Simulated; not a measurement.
# Ni2ScSn, PBEsol with spin-orbit coupling: a self-consistent calculation at fixed positions

Program: an electronic-structure code (development build), plane waves with its own PAW datasets. The cell is a known structure type with other elements put in, at an estimated volume. It was generated, and needn't be a real material.

## Input

Lengths are in Å, energies in eV and positions fractional. Keys for the starting density, mixing and convergence are left out.

```yaml
crystal:
  lattice:
    - [0.0, 3.057579, 3.057579]
    - [3.057579, 0.0, 3.057579]
    - [3.057579, 3.057579, 0.0]
  atoms:
    - { symbol: Ni, position: [0.25, 0.25, 0.25] }
    - { symbol: Ni, position: [0.75, 0.75, 0.75] }
    - { symbol: Sc, position: [0.5, 0.5, 0.5] }
    - { symbol: Sn, position: [0.0, 0.0, 0.0] }
kpoints:
  mp_grid: { grid: [5, 5, 5], shift: [0.0, 0.0, 0.0] }
magnetization:
  noncollinear: true
  spin_orbit: true
scf:
  occupations: { method: fermi_dirac, width: 0.0178 }
hamiltonian:
  pseudopotentials: { kind: paw_fr }
  xc: pbesol
basis:
  ecutwfc: 420
```

## Result

- Free energy: -19676.1769 eV per cell, -4919.0442 eV per atom (its zero depends on the PAW datasets)
- Energy extrapolated to zero smearing: -19676.1750 eV per cell
- Valence electrons: 61
- k-points at the start of the run: 10
- Spin: spinor wavefunctions, with every site's spin moment under 0.01 μB

Electrons near each atom are the smooth valence density's integral over a sphere (radii in Å: Ni 1.38, Sc 1.40, Sn 1.40). The spheres may overlap, only waves up to 11 Å⁻¹ are summed, and the values aren't ionic charges.

| Atom | Electrons |
|---|---|
| Ni 1 | 17.79 |
| Ni 2 | 17.79 |
| Sc 3 | 9.96 |
| Sn 4 | 12.67 |

Long-wave Fourier components of the smooth valence density, as its integral over the cell times exp(-iG·r), in electrons:

| h k l | d, Å | Re | Im |
|---|---|---|---|
| 0 0 1 | 3.531 | 2.06 | 0.00 |
| 0 1 0 | 3.531 | 2.06 | 0.00 |
| 1 0 0 | 3.531 | 2.06 | 0.00 |
| 1 1 1 | 3.531 | 2.06 | 0.00 |
| 0 1 1 | 3.058 | -12.8 | 0.00 |
| 1 0 1 | 3.058 | -12.8 | 0.00 |
| 1 1 0 | 3.058 | -12.8 | 0.00 |
| 0 1 -1 | 2.162 | 32.5 | 0.00 |
| 1 0 -1 | 2.162 | 32.5 | 0.00 |
| 1 1 2 | 2.162 | 32.5 | 0.00 |
| 1 -1 0 | 2.162 | 32.5 | 0.00 |
| 1 2 1 | 2.162 | 32.5 | 0.00 |
| 2 1 1 | 2.162 | 32.5 | 0.00 |
| 0 1 2 | 1.844 | 1.04 | 0.00 |

This state isn't known to be the ground state.
